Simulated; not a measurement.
# P2Li6, PBE: a self-consistent calculation at fixed positions

Program: an electronic-structure code (development build), plane waves with its own PAW datasets. The cell is a known structure type with other elements put in, then strained and with its atoms displaced. It was generated, and needn't be a real material.

## Input

Lengths are in Å, energies in eV and positions fractional. Keys for the starting density, mixing and convergence are left out.

```yaml
crystal:
  lattice:
    - [1.99727, 3.529859, 0.081639]
    - [-2.197392, 3.645399, -0.146367]
    - [0.40591, -0.06653, 7.76037]
  atoms:
    - { symbol: P, position: [0.31693, 0.313398, 0.257081] }
    - { symbol: P, position: [0.729801, 0.615781, 0.762868] }
    - { symbol: Li, position: [0.007954, 0.026199, 0.261086] }
    - { symbol: Li, position: [0.981952, 0.037601, 0.766261] }
    - { symbol: Li, position: [0.335794, 0.31358, 0.612295] }
    - { symbol: Li, position: [0.732902, 0.638164, 0.098918] }
    - { symbol: Li, position: [0.31836, 0.416191, 0.89163] }
    - { symbol: Li, position: [0.657282, 0.687518, 0.418698] }
kpoints:
  mp_grid: { grid: [5, 5, 3], shift: [0.5, 0.5, 0.5] }
magnetization:
  spin_polarized: false
scf:
  occupations: { method: cold, width: 0.1642 }
  lower_state_search: "off"
hamiltonian:
  pseudopotentials: { kind: paw }
  xc: pbe
basis:
  ecutwfc: 420
```

## Result

- Free energy: -2744.1622 eV per cell, -343.0203 eV per atom (its zero depends on the PAW datasets)
- Energy extrapolated to zero smearing: -2744.1622 eV per cell
- Valence electrons: 28
- k-points at the start of the run: 38
- Spin: not polarised

Electrons near each atom are the smooth valence density's integral over a sphere (radii in Å: P 1.39, Li 1.40). The spheres may overlap, only waves up to 11 Å⁻¹ are summed, and the values aren't ionic charges.

| Atom | Electrons |
|---|---|
| P 1 | 4.52 |
| P 2 | 4.61 |
| Li 3 | 3.15 |
| Li 4 | 3.13 |
| Li 5 | 2.87 |
| Li 6 | 2.81 |
| Li 7 | 2.95 |
| Li 8 | 2.75 |

Long-wave Fourier components of the smooth valence density, as its integral over the cell times exp(-iG·r), in electrons:

| h k l | d, Å | Re | Im |
|---|---|---|---|
| 0 0 1 | 7.726 | 0.14 | 0.51 |
| 0 0 2 | 3.863 | -7.52 | 1.26 |
| 0 1 0 | 3.694 | -3.84 | -1.04 |
| 1 1 0 | 3.583 | -3.23 | -0.48 |
| 1 0 0 | 3.524 | -0.49 | 0.48 |
| 0 1 -1 | 3.471 | -1.02 | 1.91 |
| 1 0 1 | 3.311 | 0.46 | 0.48 |
| 1 1 -1 | 3.267 | 1.23 | -0.42 |
| 1 1 1 | 3.235 | -0.06 | 1.07 |
| 0 1 1 | 3.209 | -0.84 | -0.89 |
| 1 0 -1 | 3.110 | 0.98 | 0.27 |
| 0 1 -2 | 2.814 | -2.09 | 1.96 |
| 1 0 2 | 2.718 | -3.31 | 0.58 |
| 1 1 -2 | 2.645 | -2.81 | -1.41 |

This state isn't known to be the ground state.
